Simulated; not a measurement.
# Sc2Fe4, a composed functional: a self-consistent calculation at fixed positions

Program: an electronic-structure code (development build), plane waves with its own PAW datasets. The cell is strained, with displaced atoms. It was generated, and needn't be a real material.

## Input

Lengths are in Å, energies in eV and positions fractional. Keys for the starting density, mixing and convergence are left out.

```yaml
crystal:
  lattice:
    - [-0.070638, 3.508614, 3.388582]
    - [3.503482, -0.077301, 3.395245]
    - [3.406711, 3.418506, 0.01947]
  atoms:
    - { symbol: Sc, position: [0.044813, 0.947654, 0.992745] }
    - { symbol: Sc, position: [0.245039, 0.302107, 0.239143] }
    - { symbol: Fe, position: [0.646484, 0.636072, 0.62617] }
    - { symbol: Fe, position: [0.134017, 0.631155, 0.59807] }
    - { symbol: Fe, position: [0.6633, 0.633414, 0.088581] }
    - { symbol: Fe, position: [0.615207, 0.092409, 0.613399] }
kpoints:
  mp_grid: { grid: [5, 5, 5], shift: [0.5, 0.0, 0.0] }
magnetization:
  spin_polarized: false
scf:
  occupations: { method: fermi_dirac }
  lower_state_search: "off"
hamiltonian:
  pseudopotentials: { kind: paw }
  xc:
    exchange: { pbe: { weight: 1.0, kappa: 0.791, mu: 0.1725 } }
    correlation: { pbe: { weight: 1.0, beta: 0.0821 } }
basis:
  ecutwfc: 420
```

## Result

- Free energy: -22082.3607 eV per cell, -3680.3935 eV per atom (its zero depends on the PAW datasets)
- Energy extrapolated to zero smearing: -22082.1900 eV per cell
- Valence electrons: 86
- k-points at the start of the run: 63
- Spin: not polarised

Electrons near each atom are the smooth valence density's integral over a sphere (radii in Å: Sc 1.40, Fe 1.40). The spheres may overlap, only waves up to 11 Å⁻¹ are summed, and the values aren't ionic charges.

| Atom | Electrons |
|---|---|
| Sc 1 | 9.86 |
| Sc 2 | 9.80 |
| Fe 3 | 16.27 |
| Fe 4 | 16.09 |
| Fe 5 | 16.14 |
| Fe 6 | 16.13 |

Long-wave Fourier components of the smooth valence density, as the integral over the cell of the density times exp(-iG·r), in electrons:

| h k l | d, Å | Re | Im |
|---|---|---|---|
| 0 1 0 | 4.059 | -10.5 | 17.3 |
| 1 0 0 | 4.048 | -8.06 | 10.6 |
| 1 1 1 | 3.944 | -3.48 | -14.9 |
| 0 0 1 | 3.914 | -10.3 | 11.1 |
| 1 0 1 | 3.499 | -1.51 | -2.23 |
| 0 1 1 | 3.487 | -5.17 | 3.93 |
| 1 1 0 | 3.382 | -7.81 | 2.70 |
| 1 -1 0 | 2.531 | 9.32 | -2.10 |
| 1 2 1 | 2.437 | 10.8 | -3.79 |
| 2 1 1 | 2.437 | 9.42 | 2.14 |
| 0 1 -1 | 2.427 | 9.91 | -1.77 |
| 1 0 -1 | 2.418 | 11.1 | 3.51 |
| 1 1 2 | 2.413 | 9.33 | 6.76 |
| 2 0 1 | 2.131 | 14.3 | 16.0 |

This state isn't known to be the ground state. Spin polarisation was switched off, and a magnetic state may lie much lower.
